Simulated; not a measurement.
# PdNa3N, r2SCAN50: a self-consistent calculation at fixed positions

Program: an electronic-structure code (development build), plane waves with its own PAW datasets. The cell is a known structure type with other elements put in, at an estimated volume. It was generated, and needn't be a real material.

## Input

Lengths are in Å, energies in eV and positions fractional. Keys for the starting density, mixing and convergence are left out.

```yaml
crystal:
  lattice:
    - [4.458641, 0.0, 0.0]
    - [0.0, 4.458641, 0.0]
    - [0.0, 0.0, 4.458641]
  atoms:
    - { symbol: Pd, position: [0.0, 0.0, 0.0], spin: 1.0 }
    - { symbol: Na, position: [0.0, 0.5, 0.5] }
    - { symbol: Na, position: [0.5, 0.0, 0.5] }
    - { symbol: Na, position: [0.5, 0.5, 0.0] }
    - { symbol: "N", position: [0.5, 0.5, 0.5] }
kpoints:
  mp_grid: { grid: [4, 4, 4], shift: [0, 0, 0] }
magnetization:
  spin_polarized: true
scf:
  occupations: { method: fermi_dirac }
hamiltonian:
  pseudopotentials: { kind: paw }
  xc: r2scan50
basis:
  ecutwfc: 500
```

## Result

- Free energy: -11829.8042 eV per cell, -2365.9608 eV per atom (its zero depends on the PAW datasets)
- Energy extrapolated to zero smearing: -11829.8029 eV per cell
- Valence electrons: 50
- k-points at the start of the run: 10
- Spin: collinear
- Total spin moment of the cell: about 0.8 μB

Electrons near each atom are the smooth valence density's integral over a sphere (radii in Å: Pd 1.40, Na 1.40, N 1.02). The spheres may overlap, only waves up to 11 Å⁻¹ are summed, and the values aren't ionic charges. The spin moments are the program's own, from other spheres that don't overlap.

| Atom | Electrons | Spin moment, μB |
|---|---|---|
| Pd 1 | 17.22 | -0.01 |
| Na 2 | 8.56 | -0.01 |
| Na 3 | 8.46 | 0.02 |
| Na 4 | 8.56 | -0.01 |
| N 5 | 4.64 | 0.76 |

Long-wave Fourier components of the smooth valence density, as its integral over the cell times exp(-iG·r), in electrons:

| h k l | d, Å | Re | Im |
|---|---|---|---|
| 0 0 1 | 4.459 | 2.70 | 0.00 |
| 0 1 0 | 4.459 | 2.54 | 0.00 |
| 1 0 0 | 4.459 | 2.70 | 0.00 |
| 0 1 1 | 3.153 | 9.24 | 0.00 |
| 0 1 -1 | 3.153 | 9.24 | 0.00 |
| 1 0 1 | 3.153 | 9.06 | 0.00 |
| 1 0 -1 | 3.153 | 9.06 | 0.00 |
| 1 1 0 | 3.153 | 9.24 | 0.00 |
| 1 -1 0 | 3.153 | 9.24 | 0.00 |
| 1 1 1 | 2.574 | 26.1 | 0.00 |
| 1 1 -1 | 2.574 | 26.1 | 0.00 |
| 1 -1 1 | 2.574 | 26.1 | 0.00 |
| 1 -1 -1 | 2.574 | 26.1 | 0.00 |
| 0 0 2 | 2.229 | 28.3 | 0.00 |

This state isn't known to be the ground state.
